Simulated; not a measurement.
# Cs4Sb2As4, r2SCAN: a self-consistent calculation at fixed positions

Program: an electronic-structure code (development build), plane waves with its own PAW datasets. The cell is a known structure type with other elements put in, at an estimated volume. It was generated, and needn't be a real material.

## Input

Lengths are in Å, energies in eV and positions fractional. Keys for the starting density, mixing and convergence are left out.

```yaml
crystal:
  lattice:
    - [0.0, 0.0, 7.072218]
    - [7.454157, -3.932796, 3.536109]
    - [7.454157, 3.932796, -3.536109]
  atoms:
    - { symbol: Cs, position: [0.34, 0.0129, 0.6929] }
    - { symbol: Cs, position: [0.66, 0.9871, 0.3071] }
    - { symbol: Cs, position: [0.16, 0.6929, 0.0129] }
    - { symbol: Cs, position: [0.84, 0.3071, 0.9871] }
    - { symbol: Sb, position: [0.25, 0.5, 0.5] }
    - { symbol: Sb, position: [0.75, 0.5, 0.5] }
    - { symbol: As, position: [0.3252, 0.773, 0.4234] }
    - { symbol: As, position: [0.6748, 0.227, 0.5766] }
    - { symbol: As, position: [0.1748, 0.4234, 0.773] }
    - { symbol: As, position: [0.8252, 0.5766, 0.227] }
kpoints:
  mp_grid: { grid: [4, 3, 3], shift: [0.5, 0.0, 0.0] }
magnetization:
  spin_polarized: false
scf:
  occupations: { method: fermi_dirac }
  lower_state_search: "off"
hamiltonian:
  pseudopotentials: { kind: paw }
  xc: r2scan
basis:
  ecutwfc: 500
```

## Result

- Free energy: -55204.1921 eV per cell, -5520.4192 eV per atom (its zero depends on the PAW datasets)
- Energy extrapolated to zero smearing: -55204.0955 eV per cell
- Valence electrons: 126
- k-points at the start of the run: 12
- Spin: not polarised

Electrons near each atom are the smooth valence density's integral over a sphere (radii in Å: Cs 1.40, Sb 1.40, As 1.40). The spheres may overlap, only waves up to 11 Å⁻¹ are summed, and the values aren't ionic charges.

| Atom | Electrons |
|---|---|
| Cs 1 | 6.68 |
| Cs 2 | 6.68 |
| Cs 3 | 6.68 |
| Cs 4 | 6.68 |
| Sb 5 | 13.11 |
| Sb 6 | 13.11 |
| As 7 | 14.01 |
| As 8 | 14.01 |
| As 9 | 14.01 |
| As 10 | 14.01 |

Long-wave Fourier components of the smooth valence density, as its integral over the cell times exp(-iG·r), in electrons:

| h k l | d, Å | Re | Im |
|---|---|---|---|
| 0 1 1 | 7.454 | 37.6 | 0.00 |
| 0 1 0 | 6.957 | -38.1 | 0.00 |
| 0 0 1 | 6.957 | -38.1 | 0.00 |
| 1 -1 -1 | 4.297 | 24.9 | 0.00 |
| 1 2 0 | 4.297 | 24.9 | 0.00 |
| 1 0 -2 | 4.297 | -24.9 | 0.00 |
| 1 1 1 | 4.297 | -24.9 | 0.00 |
| 0 2 1 | 4.201 | -25.4 | 0.00 |
| 0 1 2 | 4.201 | -25.4 | 0.00 |
| 0 1 -1 | 3.933 | -14.1 | 0.00 |
| 0 2 2 | 3.727 | -29.8 | 0.00 |
| 2 1 -1 | 3.536 | 40.8 | 0.00 |
| 0 2 0 | 3.478 | 12.7 | 0.00 |
| 0 0 2 | 3.478 | 12.7 | 0.00 |

This state isn't known to be the ground state.
